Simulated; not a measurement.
# Zn2Al4O8, PBE: a self-consistent calculation at fixed positions

Program: an electronic-structure code (development build), plane waves with its own PAW datasets. The cell matches entry 9006227 of the Crystallography Open Database, at 0.991 times its volume per atom.

## Input

Lengths are in Å, energies in eV and positions fractional. Keys for the starting density, mixing and convergence are left out.

```yaml
crystal:
  lattice:
    - [0.0, 4.03076986, 4.03076986]
    - [4.03076986, 0.0, 4.03076986]
    - [4.03076986, 4.03076986, 0.0]
  atoms:
    - { symbol: Zn, position: [0.125, 0.125, 0.125] }
    - { symbol: Zn, position: [0.875, 0.875, 0.875] }
    - { symbol: Al, position: [0.5, 0.5, 0.5] }
    - { symbol: Al, position: [0.0, 0.5, 0.5] }
    - { symbol: Al, position: [0.5, 0.5, 0.0] }
    - { symbol: Al, position: [0.5, 0.0, 0.5] }
    - { symbol: O, position: [0.2641, 0.2641, 0.2641] }
    - { symbol: O, position: [0.2923, 0.7359, 0.7359] }
    - { symbol: O, position: [0.2641, 0.2641, 0.7077] }
    - { symbol: O, position: [0.7359, 0.2923, 0.7359] }
    - { symbol: O, position: [0.7077, 0.2641, 0.2641] }
    - { symbol: O, position: [0.7359, 0.7359, 0.7359] }
    - { symbol: O, position: [0.2641, 0.7077, 0.2641] }
    - { symbol: O, position: [0.7359, 0.7359, 0.2923] }
kpoints:
  mp_grid: { grid: [4, 4, 4], shift: [0.0, 0.0, 0.0] }
magnetization:
  spin_polarized: false
scf:
  occupations: { method: tetrahedron }
hamiltonian:
  pseudopotentials: { kind: paw }
  xc: pbe
basis:
  ecutwfc: 420
```

## Result

- Free energy: -13344.0458 eV per cell, -953.1461 eV per atom (its zero depends on the PAW datasets)
- Valence electrons: 84
- k-points at the start of the run: 8
- Spin: not polarised

Electrons near each atom are the smooth valence density's integral over a sphere (radii in Å: Zn 1.40, Al 1.40, O 0.95). The spheres may overlap, only waves up to 11 Å⁻¹ are summed, and the values aren't ionic charges.

| Atom | Electrons |
|---|---|
| Zn 1 | 11.93 |
| Zn 2 | 11.93 |
| Al 3 | 3.90 |
| Al 4 | 3.90 |
| Al 5 | 3.90 |
| Al 6 | 3.90 |
| O 7 | 5.88 |
| O 8 | 5.88 |
| O 9 | 5.88 |
| O 10 | 5.88 |
| O 11 | 5.88 |
| O 12 | 5.88 |
| O 13 | 5.88 |
| O 14 | 5.88 |

Long-wave Fourier components of the smooth valence density, as its integral over the cell times exp(-iG·r), in electrons:

| h k l | d, Å | Re | Im |
|---|---|---|---|
| 0 0 1 | 4.654 | 5.64 | 0.00 |
| 0 1 0 | 4.654 | 5.64 | 0.00 |
| 1 0 0 | 4.654 | 5.64 | 0.00 |
| 1 1 1 | 4.654 | -5.64 | 0.00 |
| 0 1 -1 | 2.850 | 17.5 | 0.00 |
| 1 0 -1 | 2.850 | 17.5 | 0.00 |
| 1 1 2 | 2.850 | -17.5 | 0.00 |
| 1 -1 0 | 2.850 | 17.5 | 0.00 |
| 1 2 1 | 2.850 | -17.5 | 0.00 |
| 2 1 1 | 2.850 | -17.5 | 0.00 |
| 0 1 2 | 2.431 | -9.34 | 0.00 |
| 0 2 1 | 2.431 | -9.34 | 0.00 |
| 1 0 2 | 2.431 | -9.34 | 0.00 |
| 1 1 -1 | 2.431 | 9.34 | 0.00 |

This state isn't known to be the ground state.
